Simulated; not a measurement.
# N2Ti2I2, PBE with spin-orbit coupling: a self-consistent calculation at fixed positions

Program: an electronic-structure code (development build), plane waves with its own PAW datasets. The cell is strained, with displaced atoms. It was generated, and needn't be a real material.

## Input

Lengths are in Å, energies in eV and positions fractional. Keys for the starting density, mixing and convergence are left out.

```yaml
crystal:
  lattice:
    - [4.032984, -0.009359, -0.020499]
    - [-0.008348, 3.537105, -0.007251]
    - [-0.046579, -0.018474, 9.000092]
  atoms:
    - { symbol: "N", position: [0.943093, 0.925638, 0.929713] }
    - { symbol: "N", position: [0.474848, 0.537585, 0.088895] }
    - { symbol: Ti, position: [0.037433, 0.47754, 0.084358], spin: 1, spin_axis: [-0.00518, -0.00205, 0.99998] }
    - { symbol: Ti, position: [0.488856, 0.009718, 0.908397], spin: 1, spin_axis: [-0.00518, -0.00205, 0.99998] }
    - { symbol: I, position: [0.982719, 0.921808, 0.336779] }
    - { symbol: I, position: [0.520281, 0.535368, 0.669434] }
kpoints:
  mp_grid: { grid: [5, 5, 2], shift: [0.5, 0.0, 0.0] }
magnetization:
  noncollinear: true
  spin_orbit: true
scf:
  occupations: { method: fermi_dirac }
hamiltonian:
  pseudopotentials: { kind: paw_fr }
  xc: pbe
basis:
  ecutwfc: 420
```

## Result

- Free energy: -20804.1913 eV per cell, -3467.3652 eV per atom (its zero depends on the PAW datasets)
- Energy extrapolated to zero smearing: -20804.1718 eV per cell
- Valence electrons: 68
- k-points at the start of the run: 50
- Spin: spinor wavefunctions, with every site's spin moment under 0.01 μB

Electrons near each atom are the smooth valence density's integral over a sphere (radii in Å: N 1.02, Ti 1.40, I 1.40). The spheres may overlap, only waves up to 11 Å⁻¹ are summed, and the values aren't ionic charges.

| Atom | Electrons |
|---|---|
| N 1 | 4.84 |
| N 2 | 4.83 |
| Ti 3 | 11.40 |
| Ti 4 | 11.14 |
| I 5 | 15.10 |
| I 6 | 15.13 |

Long-wave Fourier components of the smooth valence density, as its integral over the cell times exp(-iG·r), in electrons:

| h k l | d, Å | Re | Im |
|---|---|---|---|
| 0 0 1 | 9.000 | 11.4 | 0.21 |
| 0 0 2 | 4.500 | -0.34 | 0.36 |
| 1 0 0 | 4.033 | -0.40 | 1.05 |
| 1 0 -1 | 3.694 | 1.48 | 22.3 |
| 1 0 1 | 3.666 | -2.18 | -27.8 |
| 0 1 0 | 3.537 | -1.33 | 9.03 |
| 0 1 -1 | 3.297 | -1.81 | 3.30 |
| 0 1 1 | 3.287 | 1.70 | -9.08 |
| 1 0 -2 | 3.019 | 4.13 | -12.0 |
| 0 0 3 | 3.000 | 19.5 | -1.42 |
| 1 0 2 | 2.988 | -0.63 | 8.43 |
| 0 1 -2 | 2.786 | 4.05 | -35.0 |
| 0 1 2 | 2.775 | -2.15 | 29.8 |
| 1 -1 0 | 2.665 | 10.8 | -0.06 |

This state isn't known to be the ground state.
